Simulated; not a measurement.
# HgCrNi2S4, BLYP: a self-consistent calculation at fixed positions

Program: an electronic-structure code (development build), plane waves with its own PAW datasets. The cell is a known structure type with other elements put in, at an estimated volume. It was generated, and needn't be a real material.

## Input

Lengths are in Å, energies in eV and positions fractional. Keys for the starting density, mixing and convergence are left out.

```yaml
crystal:
  lattice:
    - [0.0, 5.42863752, 0.0]
    - [5.42863752, 0.0, 0.0]
    - [2.71431927, 2.71431927, -5.28289659]
  atoms:
    - { symbol: Hg, position: [0.0, 0.0, 0.0] }
    - { symbol: Cr, position: [0.5, 0.5, 0.0] }
    - { symbol: Ni, position: [0.25, 0.75, 0.5] }
    - { symbol: Ni, position: [0.75, 0.25, 0.5] }
    - { symbol: S, position: [0.60342, 0.60342, 0.27356] }
    - { symbol: S, position: [0.39658, 0.87698, 0.72644] }
    - { symbol: S, position: [0.12302, 0.12302, 0.27356] }
    - { symbol: S, position: [0.87698, 0.39658, 0.72644] }
kpoints:
  mp_grid: { grid: [4, 4, 4], shift: [0.0, 0.0, 0.5] }
magnetization:
  spin_polarized: false
scf:
  occupations: { method: fermi_dirac }
  lower_state_search: "off"
hamiltonian:
  pseudopotentials: { kind: paw }
  xc: blyp
basis:
  ecutwfc: 420
```

## Result

- Free energy: -32550.4512 eV per cell, -4068.8064 eV per atom (its zero depends on the PAW datasets)
- Energy extrapolated to zero smearing: -32550.3247 eV per cell
- Valence electrons: 94
- k-points at the start of the run: 11
- Spin: not polarised

Electrons near each atom are the smooth valence density's integral over a sphere (radii in Å: Hg 1.40, Cr 1.40, Ni 1.38, S 1.32). The spheres may overlap, only waves up to 11 Å⁻¹ are summed, and the values aren't ionic charges.

| Atom | Electrons |
|---|---|
| Hg 1 | 18.77 |
| Cr 2 | 13.34 |
| Ni 3 | 17.78 |
| Ni 4 | 17.78 |
| S 5 | 5.48 |
| S 6 | 5.48 |
| S 7 | 5.48 |
| S 8 | 5.48 |

Long-wave Fourier components of the smooth valence density, as its integral over the cell times exp(-iG·r), in electrons:

| h k l | d, Å | Re | Im |
|---|---|---|---|
| 0 0 1 | 5.283 | -6.32 | 0.00 |
| 0 1 0 | 4.829 | 3.95 | 0.00 |
| 0 1 1 | 4.829 | 3.95 | 0.00 |
| 1 0 0 | 4.829 | 3.95 | 0.00 |
| 1 0 1 | 4.829 | 3.95 | 0.00 |
| 1 1 1 | 3.839 | -4.51 | 0.00 |
| 1 -1 0 | 3.839 | -4.51 | 0.00 |
| 1 1 0 | 3.105 | 50.0 | -11.0 |
| 1 1 2 | 3.105 | 50.0 | 11.0 |
| 1 -1 1 | 3.105 | 50.0 | -11.0 |
| 1 -1 -1 | 3.105 | 50.0 | 11.0 |
| 0 1 2 | 2.955 | 3.62 | 0.00 |
| 0 1 -1 | 2.955 | 3.62 | 0.00 |
| 1 0 2 | 2.955 | 3.62 | 0.00 |

This state isn't known to be the ground state.
